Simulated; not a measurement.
# Fe2Si2Er, PBE: a self-consistent calculation at fixed positions

Program: an electronic-structure code (development build), plane waves with its own PAW datasets. The cell is a known structure type with other elements put in, then strained and with its atoms displaced. It was generated, and needn't be a real material.

## Input

Lengths are in Å, energies in eV and positions fractional. Keys for the starting density, mixing and convergence are left out.

```yaml
crystal:
  lattice:
    - [0.012953, 3.974459, -0.008514]
    - [3.836954, 0.012953, 0.019042]
    - [1.899729, 2.004984, -5.079664]
  atoms:
    - { symbol: Fe, position: [0.750516, 0.286069, 0.50185] }
    - { symbol: Fe, position: [0.231505, 0.775422, 0.478874] }
    - { symbol: Si, position: [0.361808, 0.378399, 0.23524] }
    - { symbol: Si, position: [0.616714, 0.64959, 0.727786] }
    - { symbol: Er, position: [0.98599, 0.047036, 0.954394] }
kpoints:
  mp_grid: { grid: [5, 5, 4], shift: [0.5, 0.5, 0.5] }
magnetization:
  spin_polarized: false
scf:
  occupations: { method: fermi_dirac }
  lower_state_search: "off"
hamiltonian:
  pseudopotentials: { kind: paw }
  xc: pbe
basis:
  ecutwfc: 420
```

## Result

- Free energy: -22321.2325 eV per cell, -4464.2465 eV per atom (its zero depends on the PAW datasets)
- Energy extrapolated to zero smearing: -22320.8852 eV per cell
- Valence electrons: 62
- k-points at the start of the run: 50
- Spin: not polarised

Electrons near each atom are the smooth valence density's integral over a sphere (radii in Å: Fe 1.40, Si 1.40, Er 1.40). The spheres may overlap, only waves up to 11 Å⁻¹ are summed, and the values aren't ionic charges.

| Atom | Electrons |
|---|---|
| Fe 1 | 16.10 |
| Fe 2 | 16.07 |
| Si 3 | 3.73 |
| Si 4 | 3.92 |
| Er 5 | 20.03 |

Long-wave Fourier components of the smooth valence density, as its integral over the cell times exp(-iG·r), in electrons:

| h k l | d, Å | Re | Im |
|---|---|---|---|
| 0 0 1 | 5.085 | -10.5 | 3.55 |
| 1 0 1 | 3.707 | 9.47 | 5.16 |
| 1 0 0 | 3.696 | 15.4 | 1.39 |
| 0 1 0 | 3.602 | 12.5 | -4.37 |
| 0 1 1 | 3.578 | 16.4 | -0.59 |
| 1 1 1 | 2.770 | -6.08 | 2.93 |
| 1 -1 0 | 2.751 | -6.74 | -0.01 |
| 1 0 2 | 2.585 | 15.4 | 9.05 |
| 1 0 -1 | 2.574 | 14.0 | -2.60 |
| 0 1 -1 | 2.553 | 10.9 | -7.07 |
| 0 0 2 | 2.542 | 29.7 | 9.12 |
| 0 1 2 | 2.528 | 9.50 | 3.91 |
| 1 1 0 | 2.436 | 31.7 | -5.27 |
| 1 -1 1 | 2.430 | 28.5 | 13.7 |

This state isn't known to be the ground state.
